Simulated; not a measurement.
# BrBi2O4YbS2B2Hf2, PBE: a self-consistent calculation at fixed positions

Program: an electronic-structure code (development build), plane waves with its own PAW datasets. The cell is a stack of two films. It was generated, and needn't be a real material.

## Input

Lengths are in Å, energies in eV and positions fractional. Keys for the starting density, mixing and convergence are left out.

```yaml
crystal:
  lattice:
    - [3.475575, 0.023655, 0.040013]
    - [-0.055011, -8.069322, -0.010297]
    - [0.083017, 0.009187, 7.391723]
  atoms:
    - { symbol: Br, position: [0.234548, 0.675706, 0.148977] }
    - { symbol: Bi, position: [0.683706, 0.900447, 0.439017] }
    - { symbol: Bi, position: [0.727516, 0.433089, 0.442307] }
    - { symbol: O, position: [0.700615, 0.020757, 0.137211] }
    - { symbol: O, position: [0.215202, 0.004511, 0.444748] }
    - { symbol: O, position: [0.710149, 0.314379, 0.133613] }
    - { symbol: O, position: [0.227299, 0.309267, 0.433731] }
    - { symbol: Yb, position: [0.209798, 0.174264, 0.140829] }
    - { symbol: S, position: [0.774739, 0.992137, 0.902315] }
    - { symbol: S, position: [0.283183, 0.755606, 0.700608] }
    - { symbol: B, position: [0.808774, 0.363109, 0.698968] }
    - { symbol: B, position: [0.281907, 0.374797, 0.90958] }
    - { symbol: Hf, position: [0.786352, 0.637783, 0.897417] }
    - { symbol: Hf, position: [0.287579, 0.09689, 0.69664] }
kpoints:
  mp_grid: { grid: [5, 3, 3], shift: [0.0, 0.0, 0.0] }
magnetization:
  spin_polarized: false
scf:
  occupations: { method: fermi_dirac }
  lower_state_search: "off"
hamiltonian:
  pseudopotentials: { kind: paw }
  xc: pbe
basis:
  ecutwfc: 420
```

## Result

- Free energy: -77194.2178 eV per cell, -5513.8727 eV per atom (its zero depends on the PAW datasets)
- Energy extrapolated to zero smearing: -77194.0957 eV per cell
- Valence electrons: 155
- k-points at the start of the run: 23
- Spin: not polarised

Electrons near each atom are the smooth valence density's integral over a sphere (radii in Å: Br 1.40, Bi 1.40, O 0.95, Yb 1.40, S 1.32, B 1.15, Hf 1.40). The spheres may overlap, only waves up to 11 Å⁻¹ are summed, and the values aren't ionic charges.

| Atom | Electrons |
|---|---|
| Br 1 | 6.31 |
| Bi 2 | 13.45 |
| Bi 3 | 13.35 |
| O 4 | 5.82 |
| O 5 | 6.03 |
| O 6 | 5.67 |
| O 7 | 5.83 |
| Yb 8 | 22.67 |
| S 9 | 5.86 |
| S 10 | 5.64 |
| B 11 | 2.76 |
| B 12 | 2.38 |
| Hf 13 | 24.11 |
| Hf 14 | 24.27 |

Long-wave Fourier components of the smooth valence density, as its integral over the cell times exp(-iG·r), in electrons:

| h k l | d, Å | Re | Im |
|---|---|---|---|
| 0 1 0 | 8.069 | 19.2 | -17.5 |
| 0 0 1 | 7.390 | 5.38 | 4.59 |
| 0 1 -1 | 5.456 | 5.91 | 5.50 |
| 0 1 1 | 5.444 | -26.5 | 6.24 |
| 0 2 0 | 4.034 | 2.48 | -30.8 |
| 0 0 2 | 3.695 | 2.46 | -3.46 |
| 0 2 -1 | 3.545 | -38.1 | -43.1 |
| 0 2 1 | 3.538 | 2.59 | -26.5 |
| 1 0 0 | 3.475 | -1.10 | -3.75 |
| 0 1 -2 | 3.362 | 19.4 | 37.5 |
| 0 1 2 | 3.357 | -47.5 | -15.5 |
| 1 -1 0 | 3.207 | 27.5 | -31.2 |
| 1 1 0 | 3.176 | -39.0 | -30.4 |
| 1 0 1 | 3.172 | 8.93 | 6.31 |

This state isn't known to be the ground state.
